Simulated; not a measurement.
# Se2S2, r2SCAN: a self-consistent calculation at fixed positions

Program: an electronic-structure code (development build), plane waves with its own PAW datasets. The cell is a known structure type with other elements put in, then strained and with its atoms displaced. It was generated, and needn't be a real material.

## Input

Lengths are in Å, energies in eV and positions fractional. Keys for the starting density, mixing and convergence are left out.

```yaml
crystal:
  lattice:
    - [4.216052, -0.001286, 0.026851]
    - [2.109805, -5.824373, 0.086939]
    - [-0.027038, 0.053496, -4.222609]
  atoms:
    - { symbol: Se, position: [0.126566, 0.776961, 0.772488] }
    - { symbol: Se, position: [0.900938, 0.230386, 0.255857] }
    - { symbol: S, position: [0.366887, 0.305889, 0.726604] }
    - { symbol: S, position: [0.640282, 0.730232, 0.259666] }
kpoints:
  mp_grid: { grid: [5, 3, 4], shift: [0.0, 0.0, 0.0] }
magnetization:
  spin_polarized: false
scf:
  occupations: { method: cold, width: 0.0274 }
  lower_state_search: "off"
hamiltonian:
  pseudopotentials: { kind: paw }
  xc: r2scan
basis:
  ecutwfc: 500
```

## Result

- Free energy: -12764.0947 eV per cell, -3191.0237 eV per atom (its zero depends on the PAW datasets)
- Energy extrapolated to zero smearing: -12764.0944 eV per cell
- Valence electrons: 44
- k-points at the start of the run: 31
- Spin: not polarised

Electrons near each atom are the smooth valence density's integral over a sphere (radii in Å: Se 1.40, S 1.32). The spheres may overlap, only waves up to 11 Å⁻¹ are summed, and the values aren't ionic charges.

| Atom | Electrons |
|---|---|
| Se 1 | 14.50 |
| Se 2 | 14.50 |
| S 3 | 4.84 |
| S 4 | 4.84 |

Long-wave Fourier components of the smooth valence density, as its integral over the cell times exp(-iG·r), in electrons:

| h k l | d, Å | Re | Im |
|---|---|---|---|
| 0 1 0 | 5.822 | 1.88 | 0.15 |
| 0 0 1 | 4.221 | 0.54 | -0.20 |
| 1 1 0 | 3.965 | 14.5 | -1.51 |
| 1 0 0 | 3.963 | 14.1 | -1.50 |
| 0 1 -1 | 3.459 | 17.4 | 2.43 |
| 0 1 1 | 3.377 | -16.5 | 2.09 |
| 1 1 -1 | 2.920 | 18.6 | -1.03 |
| 0 2 0 | 2.911 | -24.3 | 1.91 |
| 1 0 -1 | 2.894 | -15.9 | 0.18 |
| 1 0 1 | 2.885 | 18.0 | -2.43 |
| 1 1 1 | 2.861 | -16.0 | 2.84 |
| 1 2 0 | 2.856 | -7.04 | 0.45 |
| 1 -1 0 | 2.855 | -7.05 | 1.07 |
| 0 2 -1 | 2.425 | 6.02 | -0.24 |

This state isn't known to be the ground state.
